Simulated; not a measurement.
# Be10Au2, PBE: a self-consistent calculation at fixed positions

Program: an electronic-structure code (development build), plane waves with its own PAW datasets. The cell is strained, with displaced atoms. It was generated, and needn't be a real material.

## Input

Lengths are in Å, energies in eV and positions fractional. Keys for the starting density, mixing and convergence are left out.

```yaml
crystal:
  lattice:
    - [-2.992716, 0.093575, 3.039188]
    - [2.951476, -0.049014, 2.997948]
    - [-0.14259, 6.189044, 0.044561]
  atoms:
    - { symbol: Be, position: [0.995475, 0.254074, 0.62681] }
    - { symbol: Be, position: [0.503456, 0.744683, 0.12825] }
    - { symbol: Be, position: [0.25405, 0.495023, 0.880358] }
    - { symbol: Be, position: [0.738556, 0.992501, 0.377676] }
    - { symbol: Be, position: [0.251688, 0.999793, 0.382054] }
    - { symbol: Be, position: [0.750688, 0.50038, 0.87334] }
    - { symbol: Be, position: [0.004456, 0.747054, 0.620839] }
    - { symbol: Be, position: [0.495595, 0.254768, 0.1199] }
    - { symbol: Au, position: [0.00692, 0.996561, 9.3e-05] }
    - { symbol: Au, position: [0.519195, 0.50144, 0.50707] }
    - { symbol: Be, position: [0.002644, 0.507824, 0.255362] }
    - { symbol: Be, position: [0.507583, 0.995423, 0.751166] }
kpoints:
  mp_grid: { grid: [4, 4, 3], shift: [0.5, 0.5, 0.0] }
magnetization:
  spin_polarized: false
scf:
  occupations: { method: fermi_dirac }
  lower_state_search: "off"
hamiltonian:
  pseudopotentials: { kind: paw }
  xc: pbe
basis:
  ecutwfc: 420
```

## Result

- Free energy: -27227.0729 eV per cell, -2268.9227 eV per atom (its zero depends on the PAW datasets)
- Energy extrapolated to zero smearing: -27227.0438 eV per cell
- Valence electrons: 58
- k-points at the start of the run: 24
- Spin: not polarised

Electrons near each atom are the smooth valence density's integral over a sphere (radii in Å: Be 1.31, Au 1.40). The spheres may overlap, only waves up to 11 Å⁻¹ are summed, and the values aren't ionic charges.

| Atom | Electrons |
|---|---|
| Be 1 | 2.51 |
| Be 2 | 2.49 |
| Be 3 | 2.48 |
| Be 4 | 2.49 |
| Be 5 | 2.45 |
| Be 6 | 2.52 |
| Be 7 | 2.50 |
| Be 8 | 2.45 |
| Au 9 | 18.17 |
| Au 10 | 18.21 |
| Be 11 | 1.92 |
| Be 12 | 1.95 |

Long-wave Fourier components of the smooth valence density, as its integral over the cell times exp(-iG·r), in electrons:

| h k l | d, Å | Re | Im |
|---|---|---|---|
| 0 0 1 | 6.183 | -0.06 | 0.78 |
| 1 0 0 | 4.262 | -0.02 | 1.16 |
| 0 1 0 | 4.206 | -0.12 | 0.56 |
| 1 0 1 | 3.583 | 23.8 | -1.82 |
| 0 1 -1 | 3.516 | 23.6 | 1.51 |
| 0 1 1 | 3.440 | 23.6 | -1.37 |
| 1 0 -1 | 3.440 | 23.5 | -2.49 |
| 0 0 2 | 3.092 | 22.9 | -1.03 |
| 1 1 0 | 3.018 | 22.1 | -1.75 |
| 1 -1 0 | 2.970 | 21.9 | -2.03 |
| 1 1 1 | 2.728 | 0.27 | 1.68 |
| 1 -1 1 | 2.727 | 0.23 | 0.94 |
| 1 1 -1 | 2.697 | 0.06 | 0.67 |
| 1 -1 -1 | 2.629 | 0.14 | 0.09 |

This state isn't known to be the ground state.
